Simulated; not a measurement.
# Al8O24La8, PBE +U: a self-consistent calculation at fixed positions

Program: an electronic-structure code (development build), plane waves with its own PAW datasets. The cell is a crystal's, with a point defect. It was generated, and needn't be a real material.

## Input

Lengths are in Å, energies in eV and positions fractional. Keys for the starting density, mixing and convergence are left out.

```yaml
crystal:
  lattice:
    - [7.69114513, 0.0, 0.0]
    - [0.0, 7.69114513, 0.0]
    - [0.0, 0.0, 7.69114513]
  atoms:
    - { symbol: Al, position: [0.0, 0.0, 0.0] }
    - { symbol: Al, position: [0.0, 0.0, 0.5] }
    - { symbol: Al, position: [0.0, 0.5, 0.0] }
    - { symbol: Al, position: [0.0, 0.5, 0.5] }
    - { symbol: Al, position: [0.5, 0.0, 0.0] }
    - { symbol: Al, position: [0.5, 0.0, 0.5] }
    - { symbol: Al, position: [0.5, 0.5, 0.010397617] }
    - { symbol: Al, position: [0.5, 0.5, 0.489602383] }
    - { symbol: O, position: [0.25, 0.0, 0.0] }
    - { symbol: O, position: [0.25, 0.0, 0.5] }
    - { symbol: O, position: [0.25, 0.5, 0.0] }
    - { symbol: O, position: [0.25, 0.5, 0.5] }
    - { symbol: O, position: [0.75, 0.0, 0.0] }
    - { symbol: O, position: [0.75, 0.0, 0.5] }
    - { symbol: O, position: [0.75, 0.5, 0.0] }
    - { symbol: O, position: [0.75, 0.5, 0.5] }
    - { symbol: O, position: [0.0, 0.25, 0.0] }
    - { symbol: O, position: [0.0, 0.25, 0.5] }
    - { symbol: O, position: [0.0, 0.75, 0.0] }
    - { symbol: O, position: [0.0, 0.75, 0.5] }
    - { symbol: O, position: [0.5, 0.25, 0.0] }
    - { symbol: O, position: [0.5, 0.25, 0.5] }
    - { symbol: O, position: [0.5, 0.75, 0.0] }
    - { symbol: O, position: [0.5, 0.75, 0.5] }
    - { symbol: O, position: [0.0, 0.0, 0.25] }
    - { symbol: O, position: [0.0, 0.0, 0.75] }
    - { symbol: O, position: [0.0, 0.5, 0.25] }
    - { symbol: O, position: [0.0, 0.5, 0.75] }
    - { symbol: O, position: [0.5, 0.0, 0.25] }
    - { symbol: O, position: [0.5, 0.0, 0.75] }
    - { symbol: O, position: [0.5, 0.5, 0.25] }
    - { symbol: O, position: [0.5, 0.5, 0.75], spin: 1.0 }
    - { symbol: La, position: [0.25, 0.25, 0.25] }
    - { symbol: La, position: [0.25, 0.25, 0.75] }
    - { symbol: La, position: [0.25, 0.75, 0.25] }
    - { symbol: La, position: [0.25, 0.75, 0.75] }
    - { symbol: La, position: [0.75, 0.25, 0.25] }
    - { symbol: La, position: [0.75, 0.25, 0.75] }
    - { symbol: La, position: [0.75, 0.75, 0.25] }
    - { symbol: La, position: [0.75, 0.75, 0.75] }
kpoints:
  mp_grid: { grid: [3, 3, 3], shift: [0.0, 0.0, 0.0] }
magnetization:
  spin_polarized: true
scf:
  occupations: { method: fermi_dirac, width: 0.031 }
hamiltonian:
  pseudopotentials: { kind: paw }
  xc: pbe
  hubbard:
    projectors: all-electron-ortho-atomic
    sites: [{ species: O, l: p, u_eff: 6.32 }]
basis:
  ecutwfc: 420
total_charge: 1
```

## Result

- Free energy: -67942.4501 eV per cell, -1698.5613 eV per atom (its zero depends on the PAW datasets)
- Energy extrapolated to zero smearing: -67942.4501 eV per cell
- Valence electrons: 255
- k-points at the start of the run: 14 (the crystal's symmetry wasn't imposed)
- Spin: collinear

Electrons near each atom are the smooth valence density's integral over a sphere (radii in Å: Al 1.40, O 0.95, La 1.40). The spheres may overlap, only waves up to 11 Å⁻¹ are summed, and the values aren't ionic charges. The spin moments are the program's own, from other spheres that don't overlap.

| Atom | Electrons | Spin moment, μB |
|---|---|---|
| Al 1 | 3.65 | 0.00 |
| Al 2 | 3.65 | 0.00 |
| Al 3 | 3.65 | 0.00 |
| Al 4 | 3.65 | 0.00 |
| Al 5 | 3.65 | 0.00 |
| Al 6 | 3.65 | 0.00 |
| Al 7 | 3.69 | 0.00 |
| Al 8 | 3.69 | 0.00 |
| O 9 | 5.85 | 0.00 |
| O 10 | 5.85 | 0.00 |
| O 11 | 5.85 | 0.02 |
| O 12 | 5.85 | 0.02 |
| O 13 | 5.85 | 0.00 |
| O 14 | 5.85 | 0.00 |
| O 15 | 5.85 | 0.02 |
| O 16 | 5.85 | 0.02 |
| O 17 | 5.85 | 0.00 |
| O 18 | 5.85 | 0.00 |
| O 19 | 5.85 | 0.00 |
| O 20 | 5.85 | 0.00 |
| O 21 | 5.85 | 0.02 |
| O 22 | 5.85 | 0.02 |
| O 23 | 5.85 | 0.02 |
| O 24 | 5.85 | 0.02 |
| O 25 | 5.85 | 0.00 |
| O 26 | 5.85 | 0.02 |
| O 27 | 5.85 | 0.01 |
| O 28 | 5.85 | 0.00 |
| O 29 | 5.85 | 0.01 |
| O 30 | 5.85 | 0.00 |
| O 31 | 5.91 | 0.00 |
| O 32 | 5.61 | 0.69 |
| La 33 | 8.00 | 0.00 |
| La 34 | 8.01 | 0.00 |
| La 35 | 8.00 | 0.00 |
| La 36 | 8.01 | 0.00 |
| La 37 | 8.00 | 0.00 |
| La 38 | 8.01 | 0.00 |
| La 39 | 8.00 | 0.00 |
| La 40 | 8.01 | 0.00 |

Long-wave Fourier components of the smooth valence density, as its integral over the cell times exp(-iG·r), in electrons:

| h k l | d, Å | Re | Im |
|---|---|---|---|
| 0 0 1 | 7.691 | 0.00 | -0.48 |
| 0 1 0 | 7.691 | 0.25 | 0.00 |
| 1 0 0 | 7.691 | 0.25 | 0.00 |
| 0 1 1 | 5.439 | 0.00 | 0.44 |
| 0 1 -1 | 5.439 | 0.00 | -0.44 |
| 1 0 1 | 5.439 | 0.00 | 0.44 |
| 1 0 -1 | 5.439 | 0.00 | -0.44 |
| 1 1 0 | 5.439 | -0.28 | 0.00 |
| 1 -1 0 | 5.439 | -0.23 | 0.00 |
| 1 1 1 | 4.441 | 0.00 | -0.48 |
| 1 1 -1 | 4.441 | 0.00 | 0.48 |
| 1 -1 1 | 4.441 | 0.00 | -0.41 |
| 1 -1 -1 | 4.441 | 0.00 | 0.41 |
| 0 0 2 | 3.846 | 4.81 | 0.00 |

This state isn't known to be the ground state.
